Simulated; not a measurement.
# Tb2Cr2O8, r2SCAN: a self-consistent calculation at fixed positions

Program: an electronic-structure code (development build), plane waves with its own PAW datasets. The cell is strained, with displaced atoms. It was generated, and needn't be a real material.

## Input

Lengths are in Å, energies in eV and positions fractional. Keys for the starting density, mixing and convergence are left out.

```yaml
crystal:
  lattice:
    - [-3.46666, 3.443043, 3.066835]
    - [3.515413, -3.458701, 3.140211]
    - [3.428467, 3.420509, -3.084673]
  atoms:
    - { symbol: Tb, position: [0.002799, 0.999164, 0.992882] }
    - { symbol: Tb, position: [0.750422, 0.250411, 0.494945] }
    - { symbol: Cr, position: [0.513956, 0.502429, 0.008881] }
    - { symbol: Cr, position: [0.243911, 0.753028, 0.494684] }
    - { symbol: O, position: [0.513449, 0.330084, 0.190571] }
    - { symbol: O, position: [0.079899, 0.40357, 0.308946] }
    - { symbol: O, position: [0.151006, 0.322578, 0.80761] }
    - { symbol: O, position: [0.083367, 0.7685, 0.678792] }
    - { symbol: O, position: [0.235064, 0.925406, 0.312736] }
    - { symbol: O, position: [0.66419, 0.480965, 0.818428] }
    - { symbol: O, position: [0.611464, 0.930253, 0.684089] }
    - { symbol: O, position: [0.663622, 0.851264, 0.182887] }
kpoints:
  mp_grid: { grid: [4, 4, 4], shift: [0.5, 0.5, 0.0] }
magnetization:
  spin_polarized: false
scf:
  occupations: { method: fermi_dirac }
  lower_state_search: standard
hamiltonian:
  pseudopotentials: { kind: paw }
  xc: r2scan
basis:
  ecutwfc: 500
```

## Result

- Free energy: -31227.7443 eV per cell, -2602.3120 eV per atom (its zero depends on the PAW datasets)
- Energy extrapolated to zero smearing: -31227.5613 eV per cell
- Valence electrons: 114
- k-points at the start of the run: 32
- Spin: not polarised

Electrons near each atom are the smooth valence density's integral over a sphere (radii in Å: Tb 1.40, Cr 1.40, O 0.95). The spheres may overlap, only waves up to 11 Å⁻¹ are summed, and the values aren't ionic charges.

| Atom | Electrons |
|---|---|
| Tb 1 | 16.96 |
| Tb 2 | 16.96 |
| Cr 3 | 16.97 |
| Cr 4 | 16.84 |
| O 5 | 5.85 |
| O 6 | 5.80 |
| O 7 | 5.78 |
| O 8 | 5.87 |
| O 9 | 5.83 |
| O 10 | 5.87 |
| O 11 | 5.79 |
| O 12 | 5.81 |

Long-wave Fourier components of the smooth valence density, as the integral over the cell of the density times exp(-iG·r), in electrons:

| h k l | d, Å | Re | Im |
|---|---|---|---|
| 1 -1 0 | 4.908 | 0.21 | -2.15 |
| 0 0 1 | 4.854 | -0.22 | -1.05 |
| 0 1 0 | 4.664 | 2.49 | -2.16 |
| 0 1 -1 | 4.615 | 1.09 | 0.34 |
| 1 0 0 | 4.592 | 1.98 | 2.34 |
| 1 0 -1 | 4.591 | 1.11 | -2.37 |
| 1 -1 -1 | 3.471 | 51.9 | -1.46 |
| 1 -1 1 | 3.432 | 51.0 | 1.00 |
| 1 1 -1 | 3.103 | 0.40 | -1.65 |
| 1 -2 0 | 2.800 | -5.07 | 5.08 |
| 1 -2 1 | 2.779 | -4.73 | -4.33 |
| 0 1 1 | 2.775 | -4.37 | -2.88 |
| 2 -1 -1 | 2.763 | -3.79 | -5.04 |
| 2 -1 0 | 2.753 | -5.97 | 4.89 |

This state isn't known to be the ground state. Spin polarisation was switched off, and a magnetic state may lie much lower.
